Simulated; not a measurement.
# Zr6Al2Fe, a composed functional: a self-consistent calculation at fixed positions

Program: an electronic-structure code (development build), plane waves with its own PAW datasets. The cell matches entry 8104156 of the Crystallography Open Database, at 1.004 times its volume per atom.

## Input

Lengths are in Å, energies in eV and positions fractional. Keys for the starting density, mixing and convergence are left out.

```yaml
crystal:
  lattice:
    - [7.930789, 0.0, 0.0]
    - [-3.965395, 6.868268, 0.0]
    - [0.0, 0.0, 3.36458]
  atoms:
    - { symbol: Zr, position: [0.2531, 0.0, 0.5] }
    - { symbol: Zr, position: [0.7469, 0.7469, 0.5] }
    - { symbol: Zr, position: [0.0, 0.2531, 0.5] }
    - { symbol: Al, position: [0.3333, 0.6667, 0.5] }
    - { symbol: Al, position: [0.6667, 0.3333, 0.5] }
    - { symbol: Fe, position: [0.0, 0.0, 0.0] }
    - { symbol: Zr, position: [0.6035, 0.0, 0.0] }
    - { symbol: Zr, position: [0.3965, 0.3965, 0.0] }
    - { symbol: Zr, position: [0.0, 0.6035, 0.0] }
kpoints:
  mp_grid: { grid: [2, 2, 3], shift: [0, 0, 0] }
magnetization:
  spin_polarized: false
scf:
  occupations: { method: fermi_dirac }
hamiltonian:
  pseudopotentials: { kind: paw }
  xc:
    exchange: pbe
    correlation: pbe
    exx: { coeff: 0.234, omega: 0.286 }
basis:
  ecutwfc: 420
```

## Result

The hybrid ran on the mesh above. Its free energy and density were then corrected to a 3×3×5 mesh, by adding the change that a PBE run showed between the two meshes.

- Free energy: -30672.0557 eV per cell, -3408.0062 eV per atom (its zero depends on the PAW datasets)
- Valence electrons: 94
- k-points at the start of the run: 6
- Spin: not polarised

Electrons near each atom are the smooth valence density's integral over a sphere (radii in Å: Zr 1.40, Al 1.40, Fe 1.40). The spheres may overlap, only waves up to 11 Å⁻¹ are summed, and the values aren't ionic charges.

| Atom | Electrons |
|---|---|
| Zr 1 | 10.04 |
| Zr 2 | 10.04 |
| Zr 3 | 10.04 |
| Al 4 | 2.22 |
| Al 5 | 2.22 |
| Fe 6 | 16.04 |
| Zr 7 | 9.94 |
| Zr 8 | 9.94 |
| Zr 9 | 9.94 |

Long-wave Fourier components of the smooth valence density, as its integral over the cell times exp(-iG·r), in electrons:

| h k l | d, Å | Re | Im |
|---|---|---|---|
| 1 0 0 | 6.868 | 16.5 | 0.00 |
| 0 1 0 | 6.868 | 16.5 | 0.00 |
| 1 -1 0 | 6.868 | 16.5 | 0.00 |
| 1 1 0 | 3.965 | -2.68 | 1.08 |
| 2 -1 0 | 3.965 | -2.68 | -1.08 |
| 1 -2 0 | 3.965 | -2.68 | 1.08 |
| 2 0 0 | 3.434 | 15.1 | 0.00 |
| 0 2 0 | 3.434 | 15.1 | 0.00 |
| 2 -2 0 | 3.434 | 15.1 | 0.00 |
| 0 0 1 | 3.365 | 10.4 | 0.00 |
| 0 1 1 | 3.022 | 3.03 | 0.00 |
| 0 1 -1 | 3.022 | 3.03 | 0.00 |
| 1 0 1 | 3.022 | 3.03 | 0.00 |
| 1 0 -1 | 3.022 | 3.03 | 0.00 |

This state isn't known to be the ground state.
